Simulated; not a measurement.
# Nb3CsO10Sr2, a composed functional: a self-consistent calculation at fixed positions

Program: an electronic-structure code (development build), plane waves with its own PAW datasets. The cell matches entry 1526805 of the Crystallography Open Database, at 1.013 times its volume per atom.

## Input

Lengths are in Å, energies in eV and positions fractional. Keys for the starting density, mixing and convergence are left out.

```yaml
crystal:
  lattice:
    - [3.923986, 0.0, 0.0]
    - [0.0, 3.923986, 0.0]
    - [0.0, 0.0, 15.47824045]
  atoms:
    - { symbol: Nb, position: [0.0, 0.0, 0.2839] }
    - { symbol: Nb, position: [0.0, 0.0, 0.7161] }
    - { symbol: Cs, position: [0.5, 0.5, 0.5] }
    - { symbol: Nb, position: [0.0, 0.0, 0.0] }
    - { symbol: O, position: [0.0, 0.0, 0.128] }
    - { symbol: O, position: [0.0, 0.0, 0.872] }
    - { symbol: O, position: [0.0, 0.5, 0.0] }
    - { symbol: O, position: [0.5, 0.0, 0.0] }
    - { symbol: Sr, position: [0.5, 0.5, 0.1445] }
    - { symbol: Sr, position: [0.5, 0.5, 0.8555] }
    - { symbol: O, position: [0.0, 0.0, 0.39] }
    - { symbol: O, position: [0.0, 0.0, 0.61] }
    - { symbol: O, position: [0.0, 0.5, 0.258] }
    - { symbol: O, position: [0.5, 0.0, 0.258] }
    - { symbol: O, position: [0.0, 0.5, 0.742] }
    - { symbol: O, position: [0.5, 0.0, 0.742] }
kpoints:
  mp_grid: { grid: [5, 5, 2], shift: [0.0, 0.0, 0.0] }
magnetization:
  spin_polarized: false
scf:
  occupations: { method: cold, width: 0.0151 }
  lower_state_search: "off"
hamiltonian:
  pseudopotentials: { kind: paw }
  xc:
    exchange: { pbe: { weight: 1.0, kappa: 0.968, mu: 0.1429 } }
    correlation: pbe
basis:
  ecutwfc: 420
```

## Result

- Free energy: -31734.6513 eV per cell, -1983.4157 eV per atom (its zero depends on the PAW datasets)
- Energy extrapolated to zero smearing: -31734.6513 eV per cell
- Valence electrons: 128
- k-points at the start of the run: 12
- Spin: not polarised

Electrons near each atom are the smooth valence density's integral over a sphere (radii in Å: Nb 1.40, Cs 1.40, O 0.95, Sr 1.40). The spheres may overlap, only waves up to 11 Å⁻¹ are summed, and the values aren't ionic charges.

| Atom | Electrons |
|---|---|
| Nb 1 | 12.71 |
| Nb 2 | 12.71 |
| Cs 3 | 6.69 |
| Nb 4 | 12.26 |
| O 5 | 5.69 |
| O 6 | 5.69 |
| O 7 | 5.78 |
| O 8 | 5.78 |
| Sr 9 | 8.05 |
| Sr 10 | 8.05 |
| O 11 | 5.88 |
| O 12 | 5.88 |
| O 13 | 5.76 |
| O 14 | 5.76 |
| O 15 | 5.76 |
| O 16 | 5.76 |

Long-wave Fourier components of the smooth valence density, as its integral over the cell times exp(-iG·r), in electrons:

| h k l | d, Å | Re | Im |
|---|---|---|---|
| 0 0 1 | 15.478 | 20.4 | 0.00 |
| 0 0 2 | 7.739 | -16.0 | 0.00 |
| 0 0 3 | 5.159 | 13.8 | 0.00 |
| 0 1 0 | 3.924 | 29.3 | 0.00 |
| 1 0 0 | 3.924 | 29.3 | 0.00 |
| 0 0 4 | 3.870 | 23.7 | 0.00 |
| 0 1 1 | 3.804 | 1.10 | 0.00 |
| 0 1 -1 | 3.804 | 1.10 | 0.00 |
| 1 0 1 | 3.804 | 1.10 | 0.00 |
| 1 0 -1 | 3.804 | 1.10 | 0.00 |
| 0 1 2 | 3.500 | -6.04 | 0.00 |
| 0 1 -2 | 3.500 | -6.04 | 0.00 |
| 1 0 2 | 3.500 | -6.04 | 0.00 |
| 1 0 -2 | 3.500 | -6.04 | 0.00 |

This state isn't known to be the ground state.
